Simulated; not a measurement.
# Tb3InN, PBE: a self-consistent calculation at fixed positions

Program: an electronic-structure code (development build), plane waves with its own PAW datasets. The cell is strained, with displaced atoms. It was generated, and needn't be a real material.

## Input

Lengths are in Å, energies in eV and positions fractional. Keys for the starting density, mixing and convergence are left out.

```yaml
crystal:
  lattice:
    - [4.879044, 0.042116, 0.06081]
    - [0.042116, 4.729618, 0.047911]
    - [0.06081, 0.047911, 4.957378]
  atoms:
    - { symbol: Tb, position: [0.504029, 0.486278, 0.97965], spin: 6.0 }
    - { symbol: Tb, position: [0.993769, 0.475791, 0.501485], spin: 6.0 }
    - { symbol: Tb, position: [0.487402, 0.999896, 0.514033], spin: 6.0 }
    - { symbol: In, position: [0.01453, 0.003755, 0.014844] }
    - { symbol: "N", position: [0.49289, 0.5005, 0.505311] }
kpoints:
  mp_grid: { grid: [4, 4, 4], shift: [0.5, 0.5, 0.0] }
magnetization:
  spin_polarized: true
scf:
  occupations: { method: gaussian, width: 0.0106 }
hamiltonian:
  pseudopotentials: { kind: paw }
  xc: pbe
basis:
  ecutwfc: 420
```

## Result

- Free energy: -35817.5077 eV per cell, -7163.5015 eV per atom (its zero depends on the PAW datasets)
- Energy extrapolated to zero smearing: -35817.5074 eV per cell
- Valence electrons: 75
- k-points at the start of the run: 32
- Spin: collinear
- Total spin moment of the cell: about 18.0 μB

Electrons near each atom are the smooth valence density's integral over a sphere (radii in Å: Tb 1.40, In 1.40, N 1.02). The spheres may overlap, only waves up to 11 Å⁻¹ are summed, and the values aren't ionic charges. The spin moments are the program's own, from other spheres that don't overlap.

| Atom | Electrons | Spin moment, μB |
|---|---|---|
| Tb 1 | 16.81 | 5.79 |
| Tb 2 | 16.81 | 5.80 |
| Tb 3 | 16.86 | 5.79 |
| In 4 | 11.54 | -0.03 |
| N 5 | 4.86 | -0.03 |

Long-wave Fourier components of the smooth valence density, as its integral over the cell times exp(-iG·r), in electrons:

| h k l | d, Å | Re | Im |
|---|---|---|---|
| 0 0 1 | 4.955 | -9.35 | 2.63 |
| 1 0 0 | 4.877 | -9.21 | -1.38 |
| 0 1 0 | 4.728 | -8.89 | -3.81 |
| 1 0 1 | 3.519 | -0.40 | -3.37 |
| 0 1 1 | 3.455 | -0.20 | -0.93 |
| 1 0 -1 | 3.434 | -0.38 | 3.75 |
| 1 1 0 | 3.425 | -0.18 | -3.45 |
| 0 1 -1 | 3.388 | -0.50 | 2.14 |
| 1 -1 0 | 3.366 | -0.37 | -1.34 |
| 1 1 1 | 2.859 | 36.6 | 2.48 |
| 1 -1 1 | 2.788 | 36.1 | -2.41 |
| 1 -1 -1 | 2.781 | 35.7 | -1.98 |
| 1 1 -1 | 2.777 | 35.8 | 2.83 |
| 0 0 2 | 2.478 | 37.8 | -0.79 |

This state isn't known to be the ground state. An open f shell has many self-consistent states, and a run often ends in a higher one.
